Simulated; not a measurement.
# RuO3La, a composed functional: a self-consistent calculation at fixed positions

Program: an electronic-structure code (development build), plane waves with its own PAW datasets. The cell is a known structure type with other elements put in, at an estimated volume. It was generated, and needn't be a real material.

## Input

Lengths are in Å, energies in eV and positions fractional. Keys for the starting density, mixing and convergence are left out.

```yaml
crystal:
  lattice:
    - [3.89919086, 0.0, 0.0]
    - [0.0, 3.89919086, 0.0]
    - [0.0, 0.0, 3.89919086]
  atoms:
    - { symbol: Ru, position: [0.5, 0.5, 0.5] }
    - { symbol: O, position: [0.5, 0.5, 0.0] }
    - { symbol: O, position: [0.0, 0.5, 0.5] }
    - { symbol: O, position: [0.5, 0.0, 0.5] }
    - { symbol: La, position: [0.0, 0.0, 0.0] }
kpoints:
  mp_grid: { grid: [5, 5, 5], shift: [0.5, 0.5, 0.5] }
magnetization:
  spin_polarized: false
scf:
  occupations: { method: fermi_dirac, width: 0.1076 }
  lower_state_search: "off"
hamiltonian:
  pseudopotentials: { kind: paw }
  xc:
    exchange: { pbe: { weight: 1.0, kappa: 0.47, mu: 0.1558 } }
    correlation: lyp
basis:
  ecutwfc: 420
```

## Result

- Free energy: -13685.5714 eV per cell, -2737.1143 eV per atom (its zero depends on the PAW datasets)
- Energy extrapolated to zero smearing: -13685.5136 eV per cell
- Valence electrons: 45
- k-points at the start of the run: 10
- Spin: not polarised

Electrons near each atom are the smooth valence density's integral over a sphere (radii in Å: Ru 1.40, O 0.95, La 1.40). The spheres may overlap, only waves up to 11 Å⁻¹ are summed, and the values aren't ionic charges.

| Atom | Electrons |
|---|---|
| Ru 1 | 16.22 |
| O 2 | 5.78 |
| O 3 | 5.78 |
| O 4 | 5.78 |
| La 5 | 8.14 |

Long-wave Fourier components of the smooth valence density, as the integral over the cell of the density times exp(-iG·r), in electrons:

| h k l | d, Å | Re | Im |
|---|---|---|---|
| 0 0 1 | 3.899 | -10.9 | 0.00 |
| 0 1 0 | 3.899 | -10.9 | 0.00 |
| 1 0 0 | 3.899 | -10.9 | 0.00 |
| 0 1 1 | 2.757 | 8.03 | 0.00 |
| 0 1 -1 | 2.757 | 8.03 | 0.00 |
| 1 0 1 | 2.757 | 8.03 | 0.00 |
| 1 0 -1 | 2.757 | 8.03 | 0.00 |
| 1 1 0 | 2.757 | 8.03 | 0.00 |
| 1 -1 0 | 2.757 | 8.03 | 0.00 |
| 1 1 1 | 2.251 | 5.72 | 0.00 |
| 1 1 -1 | 2.251 | 5.72 | 0.00 |
| 1 -1 1 | 2.251 | 5.72 | 0.00 |
| 1 -1 -1 | 2.251 | 5.72 | 0.00 |
| 0 0 2 | 1.950 | 15.5 | 0.00 |

This state isn't known to be the ground state.
